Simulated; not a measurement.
# Sr4H8, r2SCAN: a self-consistent calculation at fixed positions

Program: an electronic-structure code (development build), plane waves with its own PAW datasets. The cell matches entry 4030810 of the Crystallography Open Database, at 0.981 times its volume per atom.

## Input

Lengths are in Å, energies in eV and positions fractional. Keys for the starting density, mixing and convergence are left out.

```yaml
crystal:
  lattice:
    - [6.32134849, 0.0, 0.0]
    - [0.0, 3.83295726, 0.0]
    - [0.0, 0.0, 7.2574765]
  atoms:
    - { symbol: Sr, position: [0.2607, 0.25, 0.8895] }
    - { symbol: Sr, position: [0.2393, 0.75, 0.3895] }
    - { symbol: Sr, position: [0.7607, 0.25, 0.6105] }
    - { symbol: Sr, position: [0.7393, 0.75, 0.1105] }
    - { symbol: H, position: [0.63, 0.25, 0.92] }
    - { symbol: H, position: [0.87, 0.75, 0.42] }
    - { symbol: H, position: [0.13, 0.25, 0.58] }
    - { symbol: H, position: [0.37, 0.75, 0.08] }
    - { symbol: H, position: [0.05, 0.25, 0.17] }
    - { symbol: H, position: [0.45, 0.75, 0.67] }
    - { symbol: H, position: [0.55, 0.25, 0.33] }
    - { symbol: H, position: [0.95, 0.75, 0.83] }
kpoints:
  mp_grid: { grid: [3, 5, 3], shift: [0.5, 0.5, 0.0] }
magnetization:
  spin_polarized: false
scf:
  occupations: { method: fermi_dirac }
  lower_state_search: "off"
hamiltonian:
  pseudopotentials: { kind: paw }
  xc: r2scan
basis:
  ecutwfc: 500
```

## Result

- Free energy: -14355.8253 eV per cell, -1196.3188 eV per atom (its zero depends on the PAW datasets)
- Energy extrapolated to zero smearing: -14355.8253 eV per cell
- Valence electrons: 48
- k-points at the start of the run: 12
- Spin: not polarised

Electrons near each atom are the smooth valence density's integral over a sphere (radii in Å: Sr 1.40, H 0.66). The spheres may overlap, only waves up to 11 Å⁻¹ are summed, and the values aren't ionic charges.

| Atom | Electrons |
|---|---|
| Sr 1 | 8.04 |
| Sr 2 | 8.04 |
| Sr 3 | 8.04 |
| Sr 4 | 8.04 |
| H 5 | 0.69 |
| H 6 | 0.69 |
| H 7 | 0.69 |
| H 8 | 0.69 |
| H 9 | 0.64 |
| H 10 | 0.64 |
| H 11 | 0.64 |
| H 12 | 0.64 |

Long-wave Fourier components of the smooth valence density, as its integral over the cell times exp(-iG·r), in electrons:

| h k l | d, Å | Re | Im |
|---|---|---|---|
| 1 0 1 | 4.767 | -2.08 | 0.00 |
| 1 0 -1 | 4.767 | -2.08 | 0.00 |
| 0 0 2 | 3.629 | 4.20 | 0.00 |
| 0 1 1 | 3.389 | 12.2 | 0.00 |
| 0 1 -1 | 3.389 | -12.2 | 0.00 |
| 2 0 0 | 3.161 | -17.0 | 0.00 |
| 1 0 2 | 3.147 | 16.2 | 0.00 |
| 1 0 -2 | 3.147 | -16.2 | 0.00 |
| 1 1 1 | 2.987 | -12.5 | 0.00 |
| 1 1 -1 | 2.987 | -12.5 | 0.00 |
| 1 -1 1 | 2.987 | 12.5 | 0.00 |
| 1 -1 -1 | 2.987 | 12.5 | 0.00 |
| 2 0 1 | 2.898 | -1.54 | 0.00 |
| 2 0 -1 | 2.898 | 1.54 | 0.00 |

This state isn't known to be the ground state.
